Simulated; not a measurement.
# ZnWO6Sr2, PBE: a self-consistent calculation at fixed positions

Program: an electronic-structure code (development build), plane waves with its own PAW datasets. The cell is strained, with displaced atoms. It was generated, and needn't be a real material.

## Input

Lengths are in Å, energies in eV and positions fractional. Keys for the starting density, mixing and convergence are left out.

```yaml
crystal:
  lattice:
    - [0.139038, 4.112831, 4.014125]
    - [4.114385, 0.201899, 3.951264]
    - [4.27103, 4.206614, 0.045254]
  atoms:
    - { symbol: Zn, position: [0.51991, 0.497829, 0.482482] }
    - { symbol: W, position: [0.982482, 0.009516, 0.994568] }
    - { symbol: O, position: [0.723733, 0.240219, 0.291258] }
    - { symbol: O, position: [0.25256, 0.695773, 0.294381] }
    - { symbol: O, position: [0.252445, 0.758862, 0.703936] }
    - { symbol: O, position: [0.778916, 0.233748, 0.740123] }
    - { symbol: O, position: [0.28261, 0.279066, 0.733069] }
    - { symbol: O, position: [0.744041, 0.725323, 0.27866] }
    - { symbol: Sr, position: [0.234717, 0.262943, 0.26179] }
    - { symbol: Sr, position: [0.772573, 0.775506, 0.759761] }
kpoints:
  mp_grid: { grid: [4, 4, 4], shift: [0.0, 0.0, 0.0] }
magnetization:
  spin_polarized: false
scf:
  occupations: { method: fermi_dirac }
  lower_state_search: "off"
hamiltonian:
  pseudopotentials: { kind: paw }
  xc: pbe
basis:
  ecutwfc: 420
```

## Result

- Free energy: -24200.7122 eV per cell, -2420.0712 eV per atom (its zero depends on the PAW datasets)
- Energy extrapolated to zero smearing: -24200.7043 eV per cell
- Valence electrons: 82
- k-points at the start of the run: 36
- Spin: not polarised

Electrons near each atom are the smooth valence density's integral over a sphere (radii in Å: Zn 1.40, W 1.40, O 0.95, Sr 1.40). The spheres may overlap, only waves up to 11 Å⁻¹ are summed, and the values aren't ionic charges.

| Atom | Electrons |
|---|---|
| Zn 1 | 13.12 |
| W 2 | 12.33 |
| O 3 | 5.65 |
| O 4 | 5.62 |
| O 5 | 5.61 |
| O 6 | 5.73 |
| O 7 | 5.63 |
| O 8 | 5.70 |
| Sr 9 | 8.02 |
| Sr 10 | 8.03 |

Long-wave Fourier components of the smooth valence density, as its integral over the cell times exp(-iG·r), in electrons:

| h k l | d, Å | Re | Im |
|---|---|---|---|
| 1 1 1 | 4.816 | -4.52 | 1.29 |
| 0 0 1 | 4.743 | -6.23 | -0.60 |
| 1 0 0 | 4.608 | 0.34 | 2.08 |
| 0 1 0 | 4.511 | -1.88 | -0.93 |
| 0 1 1 | 4.115 | 17.1 | 3.79 |
| 1 0 1 | 4.050 | 16.9 | 4.10 |
| 1 1 0 | 3.959 | 17.0 | 4.16 |
| 1 1 2 | 2.997 | 15.8 | -2.39 |
| 2 1 1 | 2.870 | 14.7 | 2.33 |
| 1 0 -1 | 2.861 | 15.2 | -1.02 |
| 1 2 1 | 2.845 | 14.4 | -0.13 |
| 0 1 -1 | 2.793 | 15.1 | -4.84 |
| 1 -1 0 | 2.787 | 14.7 | 2.30 |
| 1 2 2 | 2.522 | 0.56 | -0.56 |

This state isn't known to be the ground state.
